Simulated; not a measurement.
# Tl3Cs3SnSi2, r2SCAN: a self-consistent calculation at fixed positions

Program: an electronic-structure code (development build), plane waves with its own PAW datasets. The cell is a crystal's, with a point defect. It was generated, and needn't be a real material.

## Input

Lengths are in Å, energies in eV and positions fractional. Keys for the starting density, mixing and convergence are left out.

```yaml
crystal:
  lattice:
    - [4.160119, 7.362986, 0.084976]
    - [-4.406122, 7.505016, -0.208396]
    - [0.179785, -0.043668, 5.031269]
  atoms:
    - { symbol: Tl, position: [0.325495, 0.339644, 0.445427] }
    - { symbol: Tl, position: [0.657952, 0.656931, 0.474477] }
    - { symbol: Tl, position: [0.988724, 0.979396, 0.966949] }
    - { symbol: Cs, position: [0.539165, 0.47447, 0.942654] }
    - { symbol: Cs, position: [0.386343, 0.015318, 0.931733] }
    - { symbol: Cs, position: [0.031109, 0.535402, 0.978133] }
    - { symbol: Sn, position: [0.22693, 0.737534, 0.461095] }
    - { symbol: Si, position: [0.77978, 0.967997, 0.500088] }
    - { symbol: Si, position: [0.987838, 0.220115, 0.522727] }
kpoints:
  mp_grid: { grid: [3, 3, 4], shift: [0.5, 0.5, 0.0] }
magnetization:
  spin_polarized: false
scf:
  occupations: { method: fermi_dirac, width: 0.0813 }
  lower_state_search: "off"
hamiltonian:
  pseudopotentials: { kind: paw }
  xc: r2scan
basis:
  ecutwfc: 500
```

## Result

- Free energy: -58746.8605 eV per cell, -6527.4289 eV per atom (its zero depends on the PAW datasets)
- Energy extrapolated to zero smearing: -58746.7932 eV per cell
- Valence electrons: 88
- k-points at the start of the run: 19
- Spin: not polarised

Electrons near each atom are the smooth valence density's integral over a sphere (radii in Å: Tl 1.40, Cs 1.40, Sn 1.40, Si 1.40). The spheres may overlap, only waves up to 11 Å⁻¹ are summed, and the values aren't ionic charges.

| Atom | Electrons |
|---|---|
| Tl 1 | 11.30 |
| Tl 2 | 11.27 |
| Tl 3 | 11.25 |
| Cs 4 | 6.72 |
| Cs 5 | 6.71 |
| Cs 6 | 6.72 |
| Sn 7 | 12.16 |
| Si 8 | 2.74 |
| Si 9 | 2.74 |

Long-wave Fourier components of the smooth valence density, as its integral over the cell times exp(-iG·r), in electrons:

| h k l | d, Å | Re | Im |
|---|---|---|---|
| 0 1 0 | 7.514 | -5.19 | 11.1 |
| 1 1 0 | 7.430 | 8.75 | 2.66 |
| 1 0 0 | 7.308 | 0.33 | -13.1 |
| 0 0 1 | 5.022 | -9.33 | -0.09 |
| 1 2 0 | 4.347 | 16.3 | 9.70 |
| 0 1 -1 | 4.315 | 10.8 | -11.9 |
| 1 -1 0 | 4.274 | 14.4 | -2.10 |
| 1 0 1 | 4.243 | 7.92 | 7.22 |
| 2 1 0 | 4.227 | 21.8 | 2.47 |
| 1 1 -1 | 4.190 | 0.27 | -1.70 |
| 1 1 1 | 4.131 | 5.91 | 0.49 |
| 0 1 1 | 4.048 | 13.5 | -3.26 |
| 1 0 -1 | 4.042 | 14.0 | 4.23 |
| 0 2 0 | 3.757 | 3.76 | -0.79 |

This state isn't known to be the ground state.
